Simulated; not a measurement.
# Ge2Cl6Rb2, PBE: a self-consistent calculation at fixed positions

Program: an electronic-structure code (development build), plane waves with its own PAW datasets. The cell is strained, with displaced atoms. It was generated, and needn't be a real material.

## Input

Lengths are in Å, energies in eV and positions fractional. Keys for the starting density, mixing and convergence are left out.

```yaml
crystal:
  lattice:
    - [7.675532, 0.014006, -0.056152]
    - [0.01217, 6.919959, -0.011848]
    - [-1.607045, -0.012362, 5.491943]
  atoms:
    - { symbol: Ge, position: [0.121223, 0.253238, 0.071144] }
    - { symbol: Ge, position: [0.878652, 0.748589, 0.930325] }
    - { symbol: Cl, position: [0.133582, 0.26021, 0.680594] }
    - { symbol: Cl, position: [0.859551, 0.741627, 0.319817] }
    - { symbol: Cl, position: [0.326707, 0.006662, 0.184979] }
    - { symbol: Cl, position: [0.690633, 0.511889, 0.820224] }
    - { symbol: Cl, position: [0.67898, 0.998375, 0.815432] }
    - { symbol: Cl, position: [0.330448, 0.506832, 0.178236] }
    - { symbol: Rb, position: [0.708694, 0.246423, 0.32367] }
    - { symbol: Rb, position: [0.290019, 0.765071, 0.679754] }
kpoints:
  mp_grid: { grid: [3, 3, 4], shift: [0.5, 0.5, 0.5] }
magnetization:
  spin_polarized: false
scf:
  occupations: { method: methfessel_paxton, width: 0.2542 }
  lower_state_search: "off"
hamiltonian:
  pseudopotentials: { kind: paw }
  xc: pbe
basis:
  ecutwfc: 420
```

## Result

- Free energy: -21614.5191 eV per cell, -2161.4519 eV per atom (its zero depends on the PAW datasets)
- Energy extrapolated to zero smearing: -21614.5191 eV per cell
- Valence electrons: 88
- k-points at the start of the run: 18
- Spin: not polarised

Electrons near each atom are the smooth valence density's integral over a sphere (radii in Å: Ge 1.40, Cl 1.28, Rb 1.40). The spheres may overlap, only waves up to 11 Å⁻¹ are summed, and the values aren't ionic charges.

| Atom | Electrons |
|---|---|
| Ge 1 | 12.85 |
| Ge 2 | 13.04 |
| Cl 3 | 6.25 |
| Cl 4 | 6.25 |
| Cl 5 | 6.25 |
| Cl 6 | 6.31 |
| Cl 7 | 6.26 |
| Cl 8 | 6.24 |
| Rb 9 | 7.46 |
| Rb 10 | 7.46 |

Long-wave Fourier components of the smooth valence density, as its integral over the cell times exp(-iG·r), in electrons:

| h k l | d, Å | Re | Im |
|---|---|---|---|
| 1 0 0 | 7.351 | 12.0 | 0.61 |
| 0 1 0 | 6.920 | -0.20 | 0.55 |
| 0 0 1 | 5.480 | 20.6 | -0.04 |
| 1 0 -1 | 5.163 | 16.1 | -0.94 |
| 1 1 0 | 5.045 | -13.6 | -0.77 |
| 1 -1 0 | 5.032 | 11.4 | -0.23 |
| 0 1 -1 | 4.303 | 10.8 | -0.04 |
| 0 1 1 | 4.289 | -12.1 | 0.78 |
| 1 1 -1 | 4.148 | -17.4 | 0.81 |
| 1 -1 -1 | 4.128 | 17.1 | 0.58 |
| 1 0 1 | 3.890 | 3.69 | 0.74 |
| 2 0 0 | 3.675 | -20.2 | 0.85 |
| 2 0 -1 | 3.564 | -5.66 | 1.31 |
| 0 2 0 | 3.460 | -21.9 | -0.21 |

This state isn't known to be the ground state.
